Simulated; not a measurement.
# Pr2Pb6, PBE +U: a self-consistent calculation at fixed positions

Program: an electronic-structure code (development build), plane waves with its own PAW datasets. The cell matches entry 1522503 of the Crystallography Open Database, at 1.009 times its volume per atom.

## Input

Lengths are in Å, energies in eV and positions fractional. Keys for the starting density, mixing and convergence are left out.

```yaml
crystal:
  lattice:
    - [4.87418045, 0.0, 0.0]
    - [0.0, 9.74836091, 0.0]
    - [0.0, 0.0, 4.87418045]
  atoms:
    - { symbol: Pr, position: [0.0, 0.0, 0.0], spin: 2.0 }
    - { symbol: Pr, position: [0.0, 0.5, 0.0], spin: -2.0 }
    - { symbol: Pb, position: [0.0, 0.25, 0.5] }
    - { symbol: Pb, position: [0.0, 0.75, 0.5] }
    - { symbol: Pb, position: [0.5, 0.0, 0.5] }
    - { symbol: Pb, position: [0.5, 0.5, 0.5] }
    - { symbol: Pb, position: [0.5, 0.25, 0.0] }
    - { symbol: Pb, position: [0.5, 0.75, 0.0] }
kpoints:
  mp_grid: { grid: [4, 2, 4], shift: [0.5, 0.5, 0.5] }
magnetization:
  spin_polarized: true
scf:
  occupations: { method: fermi_dirac }
hamiltonian:
  pseudopotentials: { kind: paw }
  xc: pbe
  hubbard:
    projectors: all-electron-ortho-atomic
    sites: [{ species: Pr, l: f, u_eff: 3.22 }]
basis:
  ecutwfc: 420
```

## Result

- Free energy: -85309.7115 eV per cell, -10663.7139 eV per atom (its zero depends on the PAW datasets)
- Energy extrapolated to zero smearing: -85309.6276 eV per cell
- Valence electrons: 110
- k-points at the start of the run: 16 (the crystal's symmetry wasn't imposed)
- Spin: collinear
- Total spin moment of the cell: about 0.0 μB

Electrons near each atom are the smooth valence density's integral over a sphere (radii in Å: Pr 1.40, Pb 1.40). The spheres may overlap, only waves up to 11 Å⁻¹ are summed, and the values aren't ionic charges. The spin moments are the program's own, from other spheres that don't overlap.

| Atom | Electrons | Spin moment, μB |
|---|---|---|
| Pr 1 | 10.40 | 2.14 |
| Pr 2 | 10.40 | -2.14 |
| Pb 3 | 12.06 | 0.00 |
| Pb 4 | 12.06 | 0.00 |
| Pb 5 | 12.06 | 0.00 |
| Pb 6 | 12.06 | 0.00 |
| Pb 7 | 12.06 | 0.00 |
| Pb 8 | 12.06 | 0.00 |

Long-wave Fourier components of the smooth valence density, as its integral over the cell times exp(-iG·r), in electrons:

| h k l | d, Å | Re | Im |
|---|---|---|---|
| 0 2 0 | 4.874 | -3.37 | 0.00 |
| 0 0 1 | 4.874 | -3.37 | 0.00 |
| 1 0 0 | 4.874 | -3.37 | 0.00 |
| 0 2 1 | 3.447 | -3.92 | 0.00 |
| 0 2 -1 | 3.447 | -3.92 | 0.00 |
| 1 2 0 | 3.447 | -3.91 | 0.00 |
| 1 -2 0 | 3.447 | -3.91 | 0.00 |
| 1 0 1 | 3.447 | -3.92 | 0.00 |
| 1 0 -1 | 3.447 | -3.92 | 0.00 |
| 1 2 1 | 2.814 | 51.8 | 0.00 |
| 1 2 -1 | 2.814 | 51.8 | 0.00 |
| 1 -2 1 | 2.814 | 51.8 | 0.00 |
| 1 -2 -1 | 2.814 | 51.8 | 0.00 |
| 0 4 0 | 2.437 | 42.7 | 0.00 |

This state isn't known to be the ground state. An open f shell has many self-consistent states, and a run often ends in a higher one.
